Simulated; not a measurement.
# SbGa3Zr, a composed functional: a self-consistent calculation at fixed positions

Program: an electronic-structure code (development build), plane waves with its own PAW datasets. The cell is a known structure type with other elements put in, at an estimated volume. It was generated, and needn't be a real material.

## Input

Lengths are in Å, energies in eV and positions fractional. Keys for the starting density, mixing and convergence are left out.

```yaml
crystal:
  lattice:
    - [3.30344, 3.307366, 0.0]
    - [3.30344, -3.307366, 0.0]
    - [0.0, 0.0, -4.637155]
  atoms:
    - { symbol: Sb, position: [0.0, 0.0, 0.0] }
    - { symbol: Ga, position: [0.482, 0.038, 0.5] }
    - { symbol: Ga, position: [0.962, 0.518, 0.5] }
    - { symbol: Ga, position: [0.48, 0.52, 0.0] }
    - { symbol: Zr, position: [0.469, 0.531, 0.5] }
kpoints:
  mp_grid: { grid: [4, 4, 4], shift: [0.0, 0.0, 0.5] }
magnetization:
  spin_polarized: false
scf:
  occupations: { method: fermi_dirac }
  lower_state_search: "off"
hamiltonian:
  pseudopotentials: { kind: paw }
  xc:
    exchange: { pbe: { weight: 1.0, kappa: 0.759, mu: 0.2513 } }
    correlation: lyp
basis:
  ecutwfc: 420
```

## Result

- Free energy: -22091.3191 eV per cell, -4418.2638 eV per atom (its zero depends on the PAW datasets)
- Energy extrapolated to zero smearing: -22091.2661 eV per cell
- Valence electrons: 66
- k-points at the start of the run: 14
- Spin: not polarised

Electrons near each atom are the smooth valence density's integral over a sphere (radii in Å: Sb 1.40, Ga 1.40, Zr 1.40). The spheres may overlap, only waves up to 11 Å⁻¹ are summed, and the values aren't ionic charges.

| Atom | Electrons |
|---|---|
| Sb 1 | 12.86 |
| Ga 2 | 12.33 |
| Ga 3 | 12.33 |
| Ga 4 | 12.37 |
| Zr 5 | 11.06 |

Long-wave Fourier components of the smooth valence density, as its integral over the cell times exp(-iG·r), in electrons:

| h k l | d, Å | Re | Im |
|---|---|---|---|
| 0 1 0 | 4.675 | -8.15 | 1.71 |
| 1 0 0 | 4.675 | -8.15 | -1.71 |
| 0 0 1 | 4.637 | -8.13 | 0.00 |
| 1 -1 0 | 3.307 | 7.11 | -1.69 |
| 1 1 0 | 3.303 | 6.89 | 0.00 |
| 0 1 1 | 3.292 | 6.84 | 1.10 |
| 0 1 -1 | 3.292 | 6.84 | 1.10 |
| 1 0 1 | 3.292 | 6.84 | -1.10 |
| 1 0 -1 | 3.292 | 6.84 | -1.10 |
| 1 -1 1 | 2.693 | 27.5 | 6.03 |
| 1 -1 -1 | 2.693 | 27.5 | 6.03 |
| 1 1 1 | 2.691 | 28.2 | 0.00 |
| 1 1 -1 | 2.691 | 28.2 | 0.00 |
| 0 2 0 | 2.337 | 32.9 | -8.84 |

This state isn't known to be the ground state.
